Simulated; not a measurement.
# Bi2Sb2O8, LDA: a self-consistent calculation at fixed positions

Program: an electronic-structure code (development build), plane waves with its own PAW datasets. The cell is a slab in vacuum. It was generated, and needn't be a real material.

## Input

Lengths are in Å, energies in eV and positions fractional. Keys for the starting density, mixing and convergence are left out.

```yaml
crystal:
  lattice:
    - [7.376931, 0.0, 0.0]
    - [1.744683, 4.555857, 0.0]
    - [0.0, 0.0, 15.386296]
  atoms:
    - { symbol: Bi, position: [0.776552, 0.639687, 0.204689] }
    - { symbol: Bi, position: [0.553007, 0.226616, 0.027584] }
    - { symbol: Sb, position: [0.160726, 0.940854, 0.126509] }
    - { symbol: Sb, position: [0.33949, 0.372855, 0.262099] }
    - { symbol: O, position: [0.96069, 0.866315, 0.203736] }
    - { symbol: O, position: [0.568156, 0.095879, 0.185409] }
    - { symbol: O, position: [0.366806, 0.00333, 0.022354] }
    - { symbol: O, position: [0.745167, 0.767477, 0.035087] }
    - { symbol: O, position: [0.171386, 0.20414, 0.2212] }
    - { symbol: O, position: [0.378774, 0.620499, 0.161686] }
    - { symbol: O, position: [0.159368, 0.63885, 0.02184] }
    - { symbol: O, position: [0.95675, 0.247899, 0.067929] }
kpoints:
  mp_grid: { grid: [3, 4, 1], shift: [0.5, 0.0, 0.0] }
magnetization:
  spin_polarized: false
scf:
  occupations: { method: fermi_dirac }
  lower_state_search: "off"
hamiltonian:
  pseudopotentials: { kind: paw }
  xc: lda
basis:
  ecutwfc: 420
```

## Result

- Free energy: -41270.9794 eV per cell, -3439.2483 eV per atom (its zero depends on the PAW datasets)
- Energy extrapolated to zero smearing: -41270.8461 eV per cell
- Valence electrons: 108
- k-points at the start of the run: 7
- Spin: not polarised

Electrons near each atom are the smooth valence density's integral over a sphere (radii in Å: Bi 1.40, Sb 1.40, O 0.95). The spheres may overlap, only waves up to 11 Å⁻¹ are summed, and the values aren't ionic charges.

| Atom | Electrons |
|---|---|
| Bi 1 | 12.68 |
| Bi 2 | 12.70 |
| Sb 3 | 13.83 |
| Sb 4 | 13.51 |
| O 5 | 5.66 |
| O 6 | 5.59 |
| O 7 | 5.50 |
| O 8 | 5.35 |
| O 9 | 5.81 |
| O 10 | 5.73 |
| O 11 | 5.29 |
| O 12 | 5.48 |

Long-wave Fourier components of the smooth valence density, as its integral over the cell times exp(-iG·r), in electrons:

| h k l | d, Å | Re | Im |
|---|---|---|---|
| 0 0 1 | 15.386 | 58.9 | -68.7 |
| 0 0 2 | 7.693 | -8.76 | -47.6 |
| 1 0 0 | 6.889 | -6.21 | -12.4 |
| 1 0 1 | 6.288 | -13.7 | -2.68 |
| 1 0 -1 | 6.288 | 6.41 | -3.12 |
| 1 0 2 | 5.132 | -7.20 | 0.37 |
| 1 0 -2 | 5.132 | -2.01 | 10.1 |
| 0 0 3 | 5.129 | -6.27 | 2.03 |
| 1 1 0 | 4.639 | -5.47 | 11.6 |
| 0 1 0 | 4.556 | 5.44 | -2.95 |
| 1 1 1 | 4.442 | 7.74 | 7.30 |
| 1 1 -1 | 4.442 | -4.42 | -2.16 |
| 0 1 1 | 4.368 | 10.2 | 1.17 |
| 0 1 -1 | 4.368 | 11.5 | 0.18 |

This state isn't known to be the ground state.
